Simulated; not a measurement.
# S8KCr5, PBE: a self-consistent calculation at fixed positions

Program: an electronic-structure code (development build), plane waves with its own PAW datasets. The cell is a crystal's, with a point defect. It was generated, and needn't be a real material.

## Input

Lengths are in Å, energies in eV and positions fractional. Keys for the starting density, mixing and convergence are left out.

```yaml
crystal:
  lattice:
    - [0.011508, 3.324581, 0.071488]
    - [8.754647, -1.632561, -0.261025]
    - [2.374499, -0.165979, -8.623242]
  atoms:
    - { symbol: S, position: [0.267947, 0.499629, 0.829616] }
    - { symbol: S, position: [0.772005, 0.533196, 0.145295] }
    - { symbol: K, position: [0.515425, 0.994165, 0.49914] }
    - { symbol: S, position: [0.16682, 0.351033, 0.521242] }
    - { symbol: S, position: [0.832726, 0.655085, 0.478697] }
    - { symbol: S, position: [0.072725, 0.184866, 0.165278] }
    - { symbol: S, position: [0.905134, 0.833499, 0.826521] }
    - { symbol: Cr, position: [0.539558, 0.149993, 0.849426] }
    - { symbol: S, position: [0.420145, 0.856228, 0.156346] }
    - { symbol: S, position: [0.300677, 0.600842, 0.340959] }
    - { symbol: Cr, position: [0.689456, 0.409654, 0.65571] }
    - { symbol: Cr, position: [0.349865, 0.680439, 0.987141] }
    - { symbol: Cr, position: [0.69479, 0.323022, 0.015444] }
    - { symbol: Cr, position: [0.014995, 0.013475, 0.99619] }
kpoints:
  mp_grid: { grid: [6, 2, 2], shift: [0.5, 0.5, 0.0] }
magnetization:
  spin_polarized: false
scf:
  occupations: { method: fermi_dirac }
  lower_state_search: "off"
hamiltonian:
  pseudopotentials: { kind: paw }
  xc: pbe
basis:
  ecutwfc: 420
```

## Result

- Free energy: -25643.0174 eV per cell, -1831.6441 eV per atom (its zero depends on the PAW datasets)
- Energy extrapolated to zero smearing: -25642.7331 eV per cell
- Valence electrons: 127
- k-points at the start of the run: 12
- Spin: not polarised

Electrons near each atom are the smooth valence density's integral over a sphere (radii in Å: S 1.32, K 1.40, Cr 1.40). The spheres may overlap, only waves up to 11 Å⁻¹ are summed, and the values aren't ionic charges.

| Atom | Electrons |
|---|---|
| S 1 | 5.37 |
| S 2 | 5.46 |
| K 3 | 7.82 |
| S 4 | 5.54 |
| S 5 | 5.51 |
| S 6 | 5.52 |
| S 7 | 5.38 |
| Cr 8 | 13.60 |
| S 9 | 5.46 |
| S 10 | 5.53 |
| Cr 11 | 13.87 |
| Cr 12 | 13.67 |
| Cr 13 | 13.68 |
| Cr 14 | 13.85 |

Long-wave Fourier components of the smooth valence density, as its integral over the cell times exp(-iG·r), in electrons:

| h k l | d, Å | Re | Im |
|---|---|---|---|
| 0 0 1 | 8.554 | 32.3 | 13.3 |
| 0 1 0 | 8.385 | -6.53 | -10.1 |
| 0 1 1 | 7.109 | 23.0 | -4.37 |
| 0 1 -1 | 5.271 | -0.88 | -0.78 |
| 0 1 2 | 4.356 | 0.04 | 13.6 |
| 0 2 1 | 4.289 | -16.6 | -8.61 |
| 0 0 2 | 4.277 | 29.0 | -0.35 |
| 0 2 0 | 4.193 | 4.98 | -2.30 |
| 0 2 2 | 3.554 | 22.5 | -6.07 |
| 0 1 -2 | 3.428 | 11.3 | -8.94 |
| 0 2 -1 | 3.395 | -5.28 | -12.4 |
| 1 0 0 | 3.270 | -13.2 | 8.78 |
| 1 -1 0 | 3.248 | -12.1 | -9.34 |
| 1 -1 -1 | 3.139 | -12.6 | 5.14 |

This state isn't known to be the ground state.
